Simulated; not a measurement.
# WNi2S4, a composed functional +U: a self-consistent calculation at fixed positions

Program: an electronic-structure code (development build), plane waves with its own PAW datasets. The cell is a known structure type with other elements put in, then strained and with its atoms displaced. It was generated, and needn't be a real material.

## Input

Lengths are in Å, energies in eV and positions fractional. Keys for the starting density, mixing and convergence are left out.

```yaml
crystal:
  lattice:
    - [-0.010184, 5.262161, -0.020974]
    - [5.256974, -0.010184, 0.008332]
    - [2.61569, 2.645383, -4.874332]
  atoms:
    - { symbol: W, position: [0.005906, 0.000313, 0.999091], spin: 1.0 }
    - { symbol: Ni, position: [0.000777, 0.500911, 0.00168], spin: -2.0 }
    - { symbol: Ni, position: [0.505145, 0.997891, 0.99976], spin: -2.0 }
    - { symbol: S, position: [0.355069, 0.360148, 0.763071] }
    - { symbol: S, position: [0.645611, 0.109542, 0.243887] }
    - { symbol: S, position: [0.878067, 0.889775, 0.761104] }
    - { symbol: S, position: [0.115662, 0.639199, 0.233979] }
kpoints:
  mp_grid: { grid: [4, 4, 4], shift: [0.0, 0.5, 0.5] }
magnetization:
  spin_polarized: true
scf:
  occupations: { method: fermi_dirac, width: 0.0336 }
hamiltonian:
  pseudopotentials: { kind: paw }
  xc: { exchange: { rpbe: 0.82, pbe: 0.18 }, correlation: pbe }
  hubbard:
    sites: [{ species: Ni, l: d, u_eff: 1.71 }]
    projectors: all-electron-ortho-atomic
basis:
  ecutwfc: 420
```

## Result

- Free energy: -25702.7464 eV per cell, -3671.8209 eV per atom (its zero depends on the PAW datasets)
- Energy extrapolated to zero smearing: -25702.7405 eV per cell
- Valence electrons: 74
- k-points at the start of the run: 32
- Spin: collinear
- Total spin moment of the cell: about -1.8 μB

Electrons near each atom are the smooth valence density's integral over a sphere (radii in Å: W 1.40, Ni 1.38, S 1.32). The spheres may overlap, only waves up to 11 Å⁻¹ are summed, and the values aren't ionic charges. The spin moments are the program's own, from other spheres that don't overlap.

| Atom | Electrons | Spin moment, μB |
|---|---|---|
| W 1 | 13.69 | 0.02 |
| Ni 2 | 18.31 | -0.54 |
| Ni 3 | 18.28 | -0.56 |
| S 4 | 5.77 | -0.08 |
| S 5 | 5.75 | -0.09 |
| S 6 | 5.77 | -0.09 |
| S 7 | 5.80 | -0.08 |

Long-wave Fourier components of the smooth valence density, as its integral over the cell times exp(-iG·r), in electrons:

| h k l | d, Å | Re | Im |
|---|---|---|---|
| 0 0 1 | 4.868 | 43.9 | -0.08 |
| 1 0 1 | 4.645 | 11.6 | -0.42 |
| 0 1 0 | 4.632 | 11.5 | 0.28 |
| 0 1 1 | 4.620 | 11.3 | 0.67 |
| 1 0 0 | 4.614 | 11.4 | 0.19 |
| 1 -1 0 | 3.726 | -20.5 | 1.00 |
| 1 1 1 | 3.712 | -20.6 | 0.70 |
| 1 -1 1 | 2.970 | -19.8 | 10.7 |
| 1 1 2 | 2.957 | -19.7 | -9.61 |
| 1 -1 -1 | 2.948 | -19.7 | -9.80 |
| 1 1 0 | 2.947 | -19.9 | 10.2 |
| 1 0 2 | 2.772 | 6.08 | -0.49 |
| 0 1 -1 | 2.765 | 6.00 | 0.12 |
| 0 1 2 | 2.758 | 6.35 | 0.82 |

This state isn't known to be the ground state.
